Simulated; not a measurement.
# As2Li2O6, B3LYP: a self-consistent calculation at fixed positions

Program: an electronic-structure code (development build), plane waves with its own PAW datasets. The cell is strained, with displaced atoms. It was generated, and needn't be a real material.

## Input

Lengths are in Å, energies in eV and positions fractional. Keys for the starting density, mixing and convergence are left out.

```yaml
crystal:
  lattice:
    - [2.537363, 4.300816, -0.076556]
    - [-2.60621, 4.340565, 0.060629]
    - [-0.1122, -2.889519, 4.748787]
  atoms:
    - { symbol: As, position: [0.342531, 0.336379, 0.014186] }
    - { symbol: As, position: [0.647772, 0.672223, 0.981629] }
    - { symbol: Li, position: [0.14432, 0.136785, 0.422909] }
    - { symbol: Li, position: [0.848971, 0.853996, 0.572256] }
    - { symbol: O, position: [0.294744, 0.54444, 0.778698] }
    - { symbol: O, position: [0.935701, 0.297681, 0.770736] }
    - { symbol: O, position: [0.548386, 0.942178, 0.784867] }
    - { symbol: O, position: [0.695413, 0.456172, 0.211728] }
    - { symbol: O, position: [0.077455, 0.676364, 0.209921] }
    - { symbol: O, position: [0.444909, 0.08112, 0.22565] }
kpoints:
  mp_grid: { grid: [3, 3, 2], shift: [0, 0, 0] }
magnetization:
  spin_polarized: false
scf:
  occupations: { method: fermi_dirac, width: 0.0931 }
hamiltonian:
  pseudopotentials: { kind: paw }
  xc: b3lyp
basis:
  ecutwfc: 420
```

## Result

The hybrid ran on the mesh above. Its free energy and density were then corrected to a 4×4×4 mesh, by adding the change that a BLYP run showed between the two meshes.

- Free energy: -13558.5300 eV per cell, -1355.8530 eV per atom (its zero depends on the PAW datasets)
- Valence electrons: 72
- k-points at the start of the run: 10
- Spin: not polarised

Electrons near each atom are the smooth valence density's integral over a sphere (radii in Å: As 1.40, Li 1.40, O 0.95). The spheres may overlap, only waves up to 11 Å⁻¹ are summed, and the values aren't ionic charges.

| Atom | Electrons |
|---|---|
| As 1 | 15.72 |
| As 2 | 15.27 |
| Li 3 | 2.87 |
| Li 4 | 2.88 |
| O 5 | 5.80 |
| O 6 | 5.71 |
| O 7 | 5.76 |
| O 8 | 5.81 |
| O 9 | 5.76 |
| O 10 | 5.73 |

Long-wave Fourier components of the smooth valence density, as the integral over the cell of the density times exp(-iG·r), in electrons:

| h k l | d, Å | Re | Im |
|---|---|---|---|
| 0 0 1 | 4.738 | 26.3 | 0.40 |
| 0 1 0 | 4.300 | -13.2 | -0.64 |
| 1 1 -1 | 4.139 | -12.5 | 0.45 |
| 1 0 0 | 4.133 | -14.2 | -1.05 |
| 1 0 -1 | 3.817 | -14.1 | -0.76 |
| 0 1 -1 | 3.695 | -12.9 | -0.11 |
| 1 1 0 | 3.684 | -14.0 | 0.61 |
| 0 1 1 | 2.840 | -13.1 | 1.17 |
| 1 1 -2 | 2.750 | -11.9 | 0.64 |
| 1 0 1 | 2.697 | -14.0 | -0.18 |
| 1 -1 0 | 2.568 | 9.49 | 1.17 |
| 1 2 -1 | 2.529 | 10.1 | 0.15 |
| 2 1 -1 | 2.495 | 9.33 | 0.78 |
| 1 0 -2 | 2.441 | -6.08 | 1.51 |

This state isn't known to be the ground state.
